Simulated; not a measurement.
# Al4Eu2, a composed functional: a self-consistent calculation at fixed positions

Program: an electronic-structure code (development build), plane waves with its own PAW datasets. The cell is strained, with displaced atoms. It was generated, and needn't be a real material.

## Input

Lengths are in Å, energies in eV and positions fractional. Keys for the starting density, mixing and convergence are left out.

```yaml
crystal:
  lattice:
    - [0.033744, 4.200879, 4.177445]
    - [4.197254, 0.019358, 4.191831]
    - [4.21544, 4.23345, 0.001173]
  atoms:
    - { symbol: Al, position: [0.627573, 0.688675, 0.585984] }
    - { symbol: Al, position: [0.108777, 0.653361, 0.609558] }
    - { symbol: Al, position: [0.618657, 0.641048, 0.113805] }
    - { symbol: Al, position: [0.605487, 0.141596, 0.624796] }
    - { symbol: Eu, position: [0.98302, 0.009097, 0.984248] }
    - { symbol: Eu, position: [0.274341, 0.196809, 0.267052] }
kpoints:
  mp_grid: { grid: [4, 4, 4], shift: [0.0, 0.0, 0.5] }
magnetization:
  spin_polarized: false
scf:
  occupations: { method: gaussian, width: 0.0331 }
  lower_state_search: standard
hamiltonian:
  pseudopotentials: { kind: paw }
  xc: { exchange: r2scan, correlation: pbe }
basis:
  ecutwfc: 500
```

## Result

- Free energy: -19707.0665 eV per cell, -3284.5111 eV per atom (its zero depends on the PAW datasets)
- Energy extrapolated to zero smearing: -19707.0637 eV per cell
- Valence electrons: 46
- k-points at the start of the run: 32
- Spin: not polarised

Electrons near each atom are the smooth valence density's integral over a sphere (radii in Å: Al 1.40, Eu 1.40). The spheres may overlap, only waves up to 11 Å⁻¹ are summed, and the values aren't ionic charges.

| Atom | Electrons |
|---|---|
| Al 1 | 1.94 |
| Al 2 | 1.89 |
| Al 3 | 1.87 |
| Al 4 | 1.90 |
| Eu 5 | 14.65 |
| Eu 6 | 14.68 |

Long-wave Fourier components of the smooth valence density, as its integral over the cell times exp(-iG·r), in electrons:

| h k l | d, Å | Re | Im |
|---|---|---|---|
| 1 1 1 | 4.863 | 9.92 | 12.5 |
| 0 0 1 | 4.861 | 9.02 | -9.79 |
| 0 1 0 | 4.833 | 15.9 | -10.2 |
| 1 0 0 | 4.811 | 8.63 | -9.28 |
| 1 0 1 | 4.207 | 0.24 | 5.71 |
| 0 1 1 | 4.189 | 0.18 | -2.26 |
| 1 1 0 | 4.184 | -0.39 | -1.51 |
| 1 1 2 | 2.987 | 18.6 | 1.99 |
| 0 1 -1 | 2.971 | 17.6 | 2.32 |
| 1 2 1 | 2.966 | 18.0 | 4.85 |
| 2 1 1 | 2.962 | 18.4 | 1.74 |
| 1 0 -1 | 2.955 | 18.7 | -0.41 |
| 1 -1 0 | 2.950 | 17.4 | -2.89 |
| 1 0 2 | 2.545 | 10.8 | 10.2 |

This state isn't known to be the ground state.
